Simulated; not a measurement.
# CdAs2Hg6, PBE: a self-consistent calculation at fixed positions

Program: an electronic-structure code (development build), plane waves with its own PAW datasets. The cell is a known structure type with other elements put in, at an estimated volume. It was generated, and needn't be a real material.

## Input

Lengths are in Å, energies in eV and positions fractional. Keys for the starting density, mixing and convergence are left out.

```yaml
crystal:
  lattice:
    - [6.082796, 0.0, 0.0]
    - [-3.041398, 5.267859, 0.0]
    - [0.0, 0.0, 6.13207]
  atoms:
    - { symbol: Cd, position: [0.0, 0.0, 0.0] }
    - { symbol: As, position: [0.3333, 0.6667, 0.5] }
    - { symbol: As, position: [0.6667, 0.3333, 0.5] }
    - { symbol: Hg, position: [0.6243, 0.0, 0.2913] }
    - { symbol: Hg, position: [0.0, 0.6243, 0.2913] }
    - { symbol: Hg, position: [0.3757, 0.3757, 0.2913] }
    - { symbol: Hg, position: [0.0, 0.3757, 0.7087] }
    - { symbol: Hg, position: [0.3757, 0.0, 0.7087] }
    - { symbol: Hg, position: [0.6243, 0.6243, 0.7087] }
kpoints:
  mp_grid: { grid: [4, 4, 3], shift: [0.0, 0.0, 0.0] }
magnetization:
  spin_polarized: false
scf:
  occupations: { method: fermi_dirac, width: 0.0107 }
  lower_state_search: "off"
hamiltonian:
  pseudopotentials: { kind: paw }
  xc: pbe
basis:
  ecutwfc: 420
```

## Result

- Free energy: -100834.3050 eV per cell, -11203.8117 eV per atom (its zero depends on the PAW datasets)
- Energy extrapolated to zero smearing: -100834.3044 eV per cell
- Valence electrons: 170
- k-points at the start of the run: 17
- Spin: not polarised

Electrons near each atom are the smooth valence density's integral over a sphere (radii in Å: Cd 1.40, As 1.40, Hg 1.40). The spheres may overlap, only waves up to 11 Å⁻¹ are summed, and the values aren't ionic charges.

| Atom | Electrons |
|---|---|
| Cd 1 | 18.72 |
| As 2 | 15.58 |
| As 3 | 15.58 |
| Hg 4 | 18.96 |
| Hg 5 | 18.96 |
| Hg 6 | 18.96 |
| Hg 7 | 18.96 |
| Hg 8 | 18.96 |
| Hg 9 | 18.96 |

Long-wave Fourier components of the smooth valence density, as its integral over the cell times exp(-iG·r), in electrons:

| h k l | d, Å | Re | Im |
|---|---|---|---|
| 0 0 1 | 6.132 | -35.9 | 0.00 |
| 0 1 0 | 5.268 | -9.77 | 0.00 |
| 1 0 0 | 5.268 | -9.77 | 0.00 |
| 1 -1 0 | 5.268 | -9.79 | 0.00 |
| 0 1 1 | 3.996 | 30.7 | 0.00 |
| 0 1 -1 | 3.996 | 30.7 | 0.00 |
| 1 0 1 | 3.996 | 30.7 | 0.00 |
| 1 0 -1 | 3.996 | 30.7 | 0.00 |
| 1 -1 1 | 3.996 | 30.7 | 0.00 |
| 1 -1 -1 | 3.996 | 30.7 | 0.00 |
| 0 0 2 | 3.066 | -32.1 | 0.00 |
| 1 1 0 | 3.041 | -1.76 | 0.00 |
| 1 -2 0 | 3.041 | -1.76 | 0.00 |
| 2 -1 0 | 3.041 | -1.76 | 0.00 |

This state isn't known to be the ground state.
